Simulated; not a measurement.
# F6FeNb, a composed functional: a self-consistent calculation at fixed positions

Program: an electronic-structure code (development build), plane waves with its own PAW datasets. The cell is strained, with displaced atoms. It was generated, and needn't be a real material.

## Input

Lengths are in Å, energies in eV and positions fractional. Keys for the starting density, mixing and convergence are left out.

```yaml
crystal:
  lattice:
    - [2.678941, 4.552586, -0.006682]
    - [-2.627538, 4.522909, 0.032082]
    - [-0.051019, -3.012346, 4.655356]
  atoms:
    - { symbol: F, position: [0.359606, 0.138587, 0.260348] }
    - { symbol: F, position: [0.757672, 0.373146, 0.269443] }
    - { symbol: F, position: [0.20208, 0.725918, 0.26996] }
    - { symbol: F, position: [0.650308, 0.872579, 0.750679] }
    - { symbol: F, position: [0.280669, 0.623381, 0.750685] }
    - { symbol: F, position: [0.781397, 0.317647, 0.743757] }
    - { symbol: Fe, position: [0.969213, 0.992702, 0.956588] }
    - { symbol: Nb, position: [0.523361, 0.506851, 0.49722] }
kpoints:
  mp_grid: { grid: [4, 4, 4], shift: [0.0, 0.0, 0.5] }
magnetization:
  spin_polarized: false
scf:
  occupations: { method: fermi_dirac, width: 0.0421 }
  lower_state_search: "off"
hamiltonian:
  pseudopotentials: { kind: paw }
  xc: { exchange: r2scan, correlation: pbesol }
basis:
  ecutwfc: 500
```

## Result

- Free energy: -13930.2014 eV per cell, -1741.2752 eV per atom (its zero depends on the PAW datasets)
- Energy extrapolated to zero smearing: -13930.1783 eV per cell
- Valence electrons: 71
- k-points at the start of the run: 32
- Spin: not polarised

Electrons near each atom are the smooth valence density's integral over a sphere (radii in Å: F 0.96, Fe 1.40, Nb 1.40). The spheres may overlap, only waves up to 11 Å⁻¹ are summed, and the values aren't ionic charges.

| Atom | Electrons |
|---|---|
| F 1 | 6.75 |
| F 2 | 6.82 |
| F 3 | 6.87 |
| F 4 | 6.87 |
| F 5 | 6.78 |
| F 6 | 6.95 |
| Fe 7 | 15.77 |
| Nb 8 | 12.92 |

Long-wave Fourier components of the smooth valence density, as its integral over the cell times exp(-iG·r), in electrons:

| h k l | d, Å | Re | Im |
|---|---|---|---|
| 0 0 1 | 4.663 | 1.55 | 3.54 |
| 1 0 0 | 4.360 | -1.41 | 4.21 |
| 0 1 0 | 4.354 | 0.37 | 1.12 |
| 1 1 -1 | 4.309 | 6.33 | 1.19 |
| 1 0 -1 | 3.863 | 29.9 | -0.54 |
| 1 1 0 | 3.817 | 27.5 | 0.42 |
| 0 1 -1 | 3.792 | 27.1 | -1.56 |
| 0 1 1 | 2.796 | 11.6 | 2.37 |
| 1 0 1 | 2.772 | 7.68 | 2.66 |
| 1 1 -2 | 2.763 | 10.0 | -4.83 |
| 1 -1 0 | 2.653 | 1.48 | -0.05 |
| 2 1 -1 | 2.641 | 5.29 | 1.71 |
| 1 2 -1 | 2.615 | 4.57 | 0.22 |
| 1 0 -2 | 2.401 | 7.64 | -2.83 |

This state isn't known to be the ground state.
